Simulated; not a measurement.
# TiO3Y, PBE: a self-consistent calculation at fixed positions

Program: an electronic-structure code (development build), plane waves with its own PAW datasets. The cell is a known structure type with other elements put in, at an estimated volume. It was generated, and needn't be a real material.

## Input

Lengths are in Å, energies in eV and positions fractional. Keys for the starting density, mixing and convergence are left out.

```yaml
crystal:
  lattice:
    - [4.02583609, 0.0, 0.0]
    - [0.0, 4.02583609, 0.0]
    - [0.0, 0.0, 4.02583609]
  atoms:
    - { symbol: Ti, position: [0.0, 0.0, 0.0], spin: 1.0 }
    - { symbol: O, position: [0.5, 0.0, 0.0] }
    - { symbol: O, position: [0.0, 0.5, 0.0] }
    - { symbol: O, position: [0.0, 0.0, 0.5] }
    - { symbol: "Y", position: [0.5, 0.5, 0.5] }
kpoints:
  mp_grid: { grid: [5, 5, 5], shift: [0.0, 0.0, 0.0] }
magnetization:
  spin_polarized: true
scf:
  occupations: { method: gaussian, width: 0.0267 }
hamiltonian:
  pseudopotentials: { kind: paw }
  xc: pbe
basis:
  ecutwfc: 420
```

## Result

- Free energy: -8057.6058 eV per cell, -1611.5212 eV per atom (its zero depends on the PAW datasets)
- Energy extrapolated to zero smearing: -8057.6050 eV per cell
- Valence electrons: 41
- k-points at the start of the run: 10
- Spin: collinear
- Total spin moment of the cell: about 0.7 μB

Electrons near each atom are the smooth valence density's integral over a sphere (radii in Å: Ti 1.40, O 0.95, Y 1.40). The spheres may overlap, only waves up to 11 Å⁻¹ are summed, and the values aren't ionic charges. The spin moments are the program's own, from other spheres that don't overlap.

| Atom | Electrons | Spin moment, μB |
|---|---|---|
| Ti 1 | 11.72 | 0.34 |
| O 2 | 5.67 | -0.01 |
| O 3 | 5.67 | -0.01 |
| O 4 | 5.67 | -0.01 |
| Y 5 | 8.56 | 0.11 |

Long-wave Fourier components of the smooth valence density, as the integral over the cell of the density times exp(-iG·r), in electrons:

| h k l | d, Å | Re | Im |
|---|---|---|---|
| 0 0 1 | 4.026 | 7.17 | 0.00 |
| 0 1 0 | 4.026 | 7.17 | 0.00 |
| 1 0 0 | 4.026 | 7.17 | 0.00 |
| 0 1 1 | 2.847 | 7.45 | 0.00 |
| 0 1 -1 | 2.847 | 7.45 | 0.00 |
| 1 0 1 | 2.847 | 7.45 | 0.00 |
| 1 0 -1 | 2.847 | 7.45 | 0.00 |
| 1 1 0 | 2.847 | 7.45 | 0.00 |
| 1 -1 0 | 2.847 | 7.45 | 0.00 |
| 1 1 1 | 2.324 | -8.88 | 0.00 |
| 1 1 -1 | 2.324 | -8.88 | 0.00 |
| 1 -1 1 | 2.324 | -8.88 | 0.00 |
| 1 -1 -1 | 2.324 | -8.88 | 0.00 |
| 0 0 2 | 2.013 | 16.8 | 0.00 |

This state isn't known to be the ground state.
